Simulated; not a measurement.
# Ho4In2Ge4, a composed functional +U: a self-consistent calculation at fixed positions

Program: an electronic-structure code (development build), plane waves with its own PAW datasets. The cell is strained, with displaced atoms. It was generated, and needn't be a real material.

## Input

Lengths are in Å, energies in eV and positions fractional. Keys for the starting density, mixing and convergence are left out.

```yaml
crystal:
  lattice:
    - [7.312704, 0.004779, 0.032776]
    - [0.004779, 7.303163, 0.006766]
    - [0.018791, 0.003879, 4.200047]
  atoms:
    - { symbol: Ho, position: [0.19408, 0.658306, 0.505704] }
    - { symbol: Ho, position: [0.297243, 0.212522, 0.501726] }
    - { symbol: Ho, position: [0.858496, 0.363922, 0.552602] }
    - { symbol: Ho, position: [0.704903, 0.877805, 0.470567] }
    - { symbol: In, position: [0.974006, 0.060681, 0.960642] }
    - { symbol: In, position: [0.537424, 0.502154, 0.072826] }
    - { symbol: Ge, position: [0.39273, 0.869904, 0.035249] }
    - { symbol: Ge, position: [0.172057, 0.332829, 0.981297] }
    - { symbol: Ge, position: [0.652763, 0.115942, 0.957437] }
    - { symbol: Ge, position: [0.878155, 0.647533, 0.920137] }
kpoints:
  mp_grid: { grid: [3, 3, 4], shift: [0.0, 0.5, 0.5] }
magnetization:
  spin_polarized: false
scf:
  occupations: { method: fermi_dirac, width: 0.015 }
hamiltonian:
  pseudopotentials: { kind: paw }
  xc: { exchange: { b88: 0.13, rpbe: 0.87 }, correlation: pbe }
  hubbard:
    projectors: all-electron-ortho-atomic
    sites: [{ species: Ho, l: f, u_eff: 3.23 }]
basis:
  ecutwfc: 420
```

## Result

- Free energy: -73738.5176 eV per cell, -7373.8518 eV per atom (its zero depends on the PAW datasets)
- Energy extrapolated to zero smearing: -73738.5081 eV per cell
- Valence electrons: 166
- k-points at the start of the run: 18
- Spin: not polarised

Electrons near each atom are the smooth valence density's integral over a sphere (radii in Å: Ho 1.40, In 1.40, Ge 1.40). The spheres may overlap, only waves up to 11 Å⁻¹ are summed, and the values aren't ionic charges.

| Atom | Electrons |
|---|---|
| Ho 1 | 18.93 |
| Ho 2 | 19.20 |
| Ho 3 | 19.09 |
| Ho 4 | 19.04 |
| In 5 | 11.76 |
| In 6 | 11.48 |
| Ge 7 | 12.93 |
| Ge 8 | 13.47 |
| Ge 9 | 13.23 |
| Ge 10 | 13.09 |

Eigenvalues of the Hubbard occupation matrices (for one spin):

- Ho 1 4f: 0.01 0.32 0.99 0.99 0.99 1.00 1.00
- Ho 2 4f: 0.01 0.30 0.99 0.99 0.99 0.99 1.00
- Ho 3 4f: 0.01 0.30 0.99 0.99 0.99 0.99 1.00
- Ho 4 4f: 0.01 0.29 0.99 0.99 0.99 1.00 1.00

Long-wave Fourier components of the smooth valence density, as its integral over the cell times exp(-iG·r), in electrons:

| h k l | d, Å | Re | Im |
|---|---|---|---|
| 1 0 0 | 7.312 | 5.77 | 1.65 |
| 0 1 0 | 7.303 | -1.26 | -7.99 |
| 1 1 0 | 5.171 | -22.6 | 3.98 |
| 1 -1 0 | 5.164 | -7.96 | 15.9 |
| 0 0 1 | 4.200 | -3.07 | 8.54 |
| 2 0 0 | 3.656 | -31.1 | 6.45 |
| 1 0 1 | 3.656 | -13.5 | 20.2 |
| 0 2 0 | 3.652 | -14.1 | 2.21 |
| 0 1 1 | 3.644 | 14.2 | -4.40 |
| 0 1 -1 | 3.638 | 0.53 | 1.40 |
| 1 0 -1 | 3.628 | -1.04 | -9.01 |
| 1 1 1 | 3.272 | 11.1 | -11.7 |
| 2 1 0 | 3.271 | 1.02 | -1.21 |
| 1 2 0 | 3.269 | -19.3 | 15.5 |

This state isn't known to be the ground state.
